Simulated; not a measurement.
# Ta2As2, a composed functional: a self-consistent calculation at fixed positions

Program: an electronic-structure code (development build), plane waves with its own PAW datasets. The cell is a known structure type with other elements put in, at an estimated volume. It was generated, and needn't be a real material.

## Input

Lengths are in Å, energies in eV and positions fractional. Keys for the starting density, mixing and convergence are left out.

```yaml
crystal:
  lattice:
    - [0.0, 3.441704, 0.0]
    - [3.441704, 0.0, 0.0]
    - [1.720852, 1.720852, -5.889713]
  atoms:
    - { symbol: Ta, position: [0.0, 0.0, 0.0] }
    - { symbol: Ta, position: [0.75, 0.25, 0.5] }
    - { symbol: As, position: [0.5, 0.5, 0.0] }
    - { symbol: As, position: [0.25, 0.75, 0.5] }
kpoints:
  mp_grid: { grid: [4, 4, 2], shift: [0, 0, 0] }
magnetization:
  spin_polarized: false
scf:
  occupations: { method: methfessel_paxton, width: 0.123 }
hamiltonian:
  pseudopotentials: { kind: paw }
  xc: { exchange: pbe, correlation: pbe, exx: { coeff: 0.49, omega: 0.2 } }
basis:
  ecutwfc: 420
```

## Result

The hybrid ran on the mesh above. Its free energy and density were then corrected to a 5×5×3 mesh, by adding the change that a PBE run showed between the two meshes.

- Free energy: -29582.9493 eV per cell, -7395.7373 eV per atom (its zero depends on the PAW datasets)
- Valence electrons: 56
- k-points at the start of the run: 14
- Spin: not polarised

Electrons near each atom are the smooth valence density's integral over a sphere (radii in Å: Ta 1.40, As 1.40). The spheres may overlap, only waves up to 11 Å⁻¹ are summed, and the values aren't ionic charges.

| Atom | Electrons |
|---|---|
| Ta 1 | 11.34 |
| Ta 2 | 11.34 |
| As 3 | 14.69 |
| As 4 | 14.69 |

Long-wave Fourier components of the smooth valence density, as its integral over the cell times exp(-iG·r), in electrons:

| h k l | d, Å | Re | Im |
|---|---|---|---|
| 0 1 0 | 3.304 | -3.41 | 3.41 |
| 0 1 1 | 3.304 | -3.41 | -3.41 |
| 1 0 0 | 3.304 | -3.41 | -3.41 |
| 1 0 1 | 3.304 | -3.41 | 3.41 |
| 0 0 2 | 2.945 | 32.5 | 0.00 |
| 0 1 2 | 2.588 | -3.76 | 3.76 |
| 0 1 -1 | 2.588 | -3.76 | -3.76 |
| 1 0 2 | 2.588 | -3.76 | -3.76 |
| 1 0 -1 | 2.588 | -3.76 | 3.76 |
| 1 1 0 | 2.249 | 24.4 | 0.00 |
| 1 1 2 | 2.249 | 24.4 | 0.00 |
| 1 -1 1 | 2.249 | 24.4 | 0.00 |
| 1 -1 -1 | 2.249 | 24.4 | 0.00 |
| 0 1 3 | 1.944 | -3.81 | -3.81 |

This state isn't known to be the ground state.
